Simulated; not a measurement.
# Si8Sr4, a composed functional: a self-consistent calculation at fixed positions

Program: an electronic-structure code (development build), plane waves with its own PAW datasets. The cell is a slab in vacuum. It was generated, and needn't be a real material.

## Input

Lengths are in Å, energies in eV and positions fractional. Keys for the starting density, mixing and convergence are left out.

```yaml
crystal:
  lattice:
    - [6.321675, 0.0, 0.0]
    - [-0.022572, 6.324774, 0.0]
    - [0.0, 0.0, 22.50535591]
  atoms:
    - { symbol: Si, position: [0.421508, 0.41408, 0.40953264] }
    - { symbol: Si, position: [0.696062, 0.157865, 0.37768787] }
    - { symbol: Si, position: [0.564367, 0.912646, 0.59292657] }
    - { symbol: Si, position: [0.320725, 0.68667, 0.62231213] }
    - { symbol: Si, position: [0.05919, 0.583242, 0.54414342] }
    - { symbol: Si, position: [0.832539, 0.82129, 0.52769957] }
    - { symbol: Si, position: [0.912953, 0.063853, 0.45844073] }
    - { symbol: Si, position: [0.16793, 0.318427, 0.48256895] }
    - { symbol: Sr, position: [0.133465, 0.125861, 0.60604335] }
    - { symbol: Sr, position: [0.346975, 0.870893, 0.46404371] }
    - { symbol: Sr, position: [0.888205, 0.624749, 0.39185507] }
    - { symbol: Sr, position: [0.629308, 0.362437, 0.53794191] }
kpoints:
  mp_grid: { grid: [3, 3, 1], shift: [0.5, 0.5, 0.0] }
magnetization:
  spin_polarized: false
scf:
  occupations: { method: cold, width: 0.1455 }
  lower_state_search: "off"
hamiltonian:
  pseudopotentials: { kind: paw }
  xc: { exchange: { b88: 0.74, slater: 0.26 }, correlation: pbe }
efield:
  axis: 3
  dipole_correction: true
  amplitude: -0.228
basis:
  ecutwfc: 420
```

## Result

- Free energy: -19083.2241 eV per cell, -1590.2687 eV per atom (its zero depends on the PAW datasets)
- Energy extrapolated to zero smearing: -19083.2301 eV per cell
- Valence electrons: 72
- k-points at the start of the run: 5
- Spin: not polarised

Electrons near each atom are the smooth valence density's integral over a sphere (radii in Å: Si 1.40, Sr 1.40). The spheres may overlap, only waves up to 11 Å⁻¹ are summed, and the values aren't ionic charges.

| Atom | Electrons |
|---|---|
| Si 1 | 3.20 |
| Si 2 | 3.14 |
| Si 3 | 3.44 |
| Si 4 | 3.28 |
| Si 5 | 3.66 |
| Si 6 | 3.77 |
| Si 7 | 3.61 |
| Si 8 | 3.57 |
| Sr 9 | 8.08 |
| Sr 10 | 8.10 |
| Sr 11 | 8.02 |
| Sr 12 | 8.10 |

Long-wave Fourier components of the smooth valence density, as its integral over the cell times exp(-iG·r), in electrons:

| h k l | d, Å | Re | Im |
|---|---|---|---|
| 0 0 1 | 22.505 | -62.0 | 0.47 |
| 0 0 2 | 11.253 | 37.5 | -0.83 |
| 0 0 3 | 7.502 | -10.9 | 1.06 |
| 0 1 0 | 6.325 | 0.99 | 0.27 |
| 1 0 0 | 6.322 | 1.64 | -1.24 |
| 0 1 1 | 6.089 | 1.61 | 4.02 |
| 0 1 -1 | 6.089 | -3.34 | -4.26 |
| 1 0 1 | 6.086 | 5.50 | 0.24 |
| 1 0 -1 | 6.086 | -7.27 | 2.00 |
| 0 0 4 | 5.626 | -6.56 | -1.14 |
| 0 1 2 | 5.513 | -4.29 | -5.84 |
| 0 1 -2 | 5.513 | 5.44 | 5.41 |
| 1 0 2 | 5.511 | -8.99 | 0.44 |
| 1 0 -2 | 5.511 | 6.74 | -2.08 |

This state isn't known to be the ground state.
